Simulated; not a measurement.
# YbPd2Ga2, r2SCAN: a self-consistent calculation at fixed positions

Program: an electronic-structure code (development build), plane waves with its own PAW datasets. The cell is a known structure type with other elements put in, at an estimated volume. It was generated, and needn't be a real material.

## Input

Lengths are in Å, energies in eV and positions fractional. Keys for the starting density, mixing and convergence are left out.

```yaml
crystal:
  lattice:
    - [0.0, 4.204207, 0.0]
    - [4.204207, 0.0, 0.0]
    - [2.102104, 2.102104, -5.067517]
  atoms:
    - { symbol: Yb, position: [0.0, 0.0, 0.0] }
    - { symbol: Pd, position: [0.75, 0.25, 0.5] }
    - { symbol: Pd, position: [0.25, 0.75, 0.5] }
    - { symbol: Ga, position: [0.375, 0.375, 0.25] }
    - { symbol: Ga, position: [0.625, 0.625, 0.75] }
kpoints:
  mp_grid: { grid: [5, 5, 4], shift: [0.5, 0.5, 0.0] }
magnetization:
  spin_polarized: false
scf:
  occupations: { method: fermi_dirac }
  lower_state_search: standard
hamiltonian:
  pseudopotentials: { kind: paw }
  xc: r2scan
basis:
  ecutwfc: 500
```

## Result

- Free energy: -35361.7741 eV per cell, -7072.3548 eV per atom (its zero depends on the PAW datasets)
- Energy extrapolated to zero smearing: -35361.6903 eV per cell
- Valence electrons: 86
- k-points at the start of the run: 33
- Spin: not polarised

Electrons near each atom are the smooth valence density's integral over a sphere (radii in Å: Yb 1.40, Pd 1.40, Ga 1.40). The spheres may overlap, only waves up to 11 Å⁻¹ are summed, and the values aren't ionic charges.

| Atom | Electrons |
|---|---|
| Yb 1 | 22.00 |
| Pd 2 | 17.56 |
| Pd 3 | 17.56 |
| Ga 4 | 12.48 |
| Ga 5 | 12.48 |

Long-wave Fourier components of the smooth valence density, as its integral over the cell times exp(-iG·r), in electrons:

| h k l | d, Å | Re | Im |
|---|---|---|---|
| 0 0 1 | 5.067 | -10.2 | 0.00 |
| 0 1 0 | 3.883 | 4.11 | 0.00 |
| 0 1 1 | 3.883 | 4.11 | 0.00 |
| 1 0 0 | 3.883 | 4.11 | 0.00 |
| 1 0 1 | 3.883 | 4.11 | 0.00 |
| 1 1 1 | 2.973 | 11.2 | 0.00 |
| 1 -1 0 | 2.973 | 11.3 | 0.00 |
| 0 1 2 | 2.634 | 27.0 | 0.00 |
| 1 0 2 | 2.634 | 27.0 | 0.00 |
| 0 1 -1 | 2.634 | 27.0 | 0.00 |
| 1 0 -1 | 2.634 | 27.0 | 0.00 |
| 1 1 2 | 2.564 | 35.0 | 0.00 |
| 1 -1 1 | 2.564 | 35.0 | 0.00 |
| 1 -1 -1 | 2.564 | 35.0 | 0.00 |

This state isn't known to be the ground state.
